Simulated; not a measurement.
# Lu2, PBE: a self-consistent calculation at fixed positions

Program: an electronic-structure code (development build), plane waves with its own PAW datasets. The cell is a slab in vacuum. It was generated, and needn't be a real material.

## Input

Lengths are in Å, energies in eV and positions fractional. Keys for the starting density, mixing and convergence are left out.

```yaml
crystal:
  lattice:
    - [5.642982, 0.0, 0.0]
    - [0.125104, -3.556523, 0.0]
    - [0.0, 0.0, 18.0109106]
  atoms:
    - { symbol: Lu, position: [0.260672, 0.512151, 0.47193616] }
    - { symbol: Lu, position: [0.773046, 0.003383, 0.52806384] }
kpoints:
  mp_grid: { grid: [3, 5, 1], shift: [0.5, 0.0, 0.0] }
magnetization:
  spin_polarized: false
scf:
  occupations: { method: methfessel_paxton, width: 0.2223 }
  lower_state_search: "off"
hamiltonian:
  pseudopotentials: { kind: paw }
  xc: pbe
efield:
  axis: 3
  dipole_correction: true
basis:
  ecutwfc: 420
```

## Result

- Free energy: -29461.6783 eV per cell, -14730.8391 eV per atom (its zero depends on the PAW datasets)
- Energy extrapolated to zero smearing: -29461.6808 eV per cell
- Valence electrons: 50
- k-points at the start of the run: 8
- Spin: not polarised

Electrons near each atom are the smooth valence density's integral over a sphere (radii in Å: Lu 1.40). The spheres may overlap, only waves up to 11 Å⁻¹ are summed, and the values aren't ionic charges.

| Atom | Electrons |
|---|---|
| Lu 1 | 22.70 |
| Lu 2 | 22.71 |

Long-wave Fourier components of the smooth valence density, as its integral over the cell times exp(-iG·r), in electrons:

| h k l | d, Å | Re | Im |
|---|---|---|---|
| 0 0 1 | 18.011 | -48.5 | 0.00 |
| 0 0 2 | 9.005 | 44.4 | 0.00 |
| 0 0 3 | 6.004 | -38.5 | 0.00 |
| 1 0 0 | 5.639 | 1.72 | -0.18 |
| 1 0 1 | 5.382 | -8.97 | 0.95 |
| 1 0 -1 | 5.382 | 5.62 | -0.60 |
| 1 0 2 | 4.780 | 15.6 | -1.65 |
| 1 0 -2 | 4.780 | -12.5 | 1.33 |
| 0 0 4 | 4.503 | 31.5 | 0.00 |
| 1 0 3 | 4.110 | -21.0 | 2.23 |
| 1 0 -3 | 4.110 | 18.3 | -1.95 |
| 0 0 5 | 3.602 | -24.2 | 0.00 |
| 0 1 0 | 3.557 | 0.05 | 1.01 |
| 1 0 4 | 3.519 | 25.0 | -2.66 |

This state isn't known to be the ground state.
